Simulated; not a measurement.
# V2Pt2O2Mg, HSE06: a self-consistent calculation at fixed positions

Program: an electronic-structure code (development build), plane waves with its own PAW datasets. The cell is a crystal's, with a point defect. It was generated, and needn't be a real material.

## Input

Lengths are in Å, energies in eV and positions fractional. Keys for the starting density, mixing and convergence are left out.

```yaml
crystal:
  lattice:
    - [3.806225, -0.023297, -0.038904]
    - [-0.020338, 3.272871, -0.000147]
    - [-0.081411, -0.000352, 7.796957]
  atoms:
    - { symbol: V, position: [0.983574, 0.511422, 0.119032] }
    - { symbol: V, position: [0.472903, 0.005665, 0.894625] }
    - { symbol: Pt, position: [0.995849, 0.99643, 0.333639] }
    - { symbol: Pt, position: [0.471417, 0.560515, 0.67871] }
    - { symbol: O, position: [0.981056, 0.951038, 0.944892] }
    - { symbol: O, position: [0.513848, 0.499229, 0.07024] }
    - { symbol: Mg, position: [0.017543, 0.925687, 0.60921] }
kpoints:
  mp_grid: { grid: [3, 4, 2], shift: [0, 0, 0] }
magnetization:
  spin_polarized: false
scf:
  occupations: { method: gaussian, width: 0.0256 }
hamiltonian:
  pseudopotentials: { kind: paw }
  xc: hse06
basis:
  ecutwfc: 420
```

## Result

The hybrid ran on the mesh above. Its free energy and density were then corrected to a 5×6×3 mesh, by adding the change that a PBE run showed between the two meshes.

- Free energy: -33929.4101 eV per cell, -4847.0586 eV per atom (its zero depends on the PAW datasets)
- Valence electrons: 84
- k-points at the start of the run: 14
- Spin: not polarised

Electrons near each atom are the smooth valence density's integral over a sphere (radii in Å: V 1.40, Pt 1.40, O 0.95, Mg 1.40). The spheres may overlap, only waves up to 11 Å⁻¹ are summed, and the values aren't ionic charges.

| Atom | Electrons |
|---|---|
| V 1 | 13.04 |
| V 2 | 12.99 |
| Pt 3 | 17.21 |
| Pt 4 | 17.42 |
| O 5 | 5.80 |
| O 6 | 5.80 |
| Mg 7 | 10.18 |

Long-wave Fourier components of the smooth valence density, as its integral over the cell times exp(-iG·r), in electrons:

| h k l | d, Å | Re | Im |
|---|---|---|---|
| 0 0 1 | 7.796 | 5.96 | 5.19 |
| 0 0 2 | 3.898 | -3.50 | -7.37 |
| 1 0 0 | 3.805 | 7.97 | -2.49 |
| 1 0 -1 | 3.448 | -11.4 | 26.4 |
| 1 0 1 | 3.392 | -2.59 | -22.4 |
| 0 1 0 | 3.273 | 7.27 | 9.77 |
| 0 1 -1 | 3.018 | -0.20 | -2.34 |
| 0 1 1 | 3.017 | -11.0 | -3.58 |
| 1 0 -2 | 2.752 | 2.19 | 0.83 |
| 1 0 2 | 2.695 | 1.54 | 1.51 |
| 0 0 3 | 2.599 | 17.0 | 4.30 |
| 0 1 -2 | 2.507 | -1.83 | -28.6 |
| 0 1 2 | 2.506 | 8.84 | 27.0 |
| 1 -1 0 | 2.497 | 15.6 | -2.59 |

This state isn't known to be the ground state.
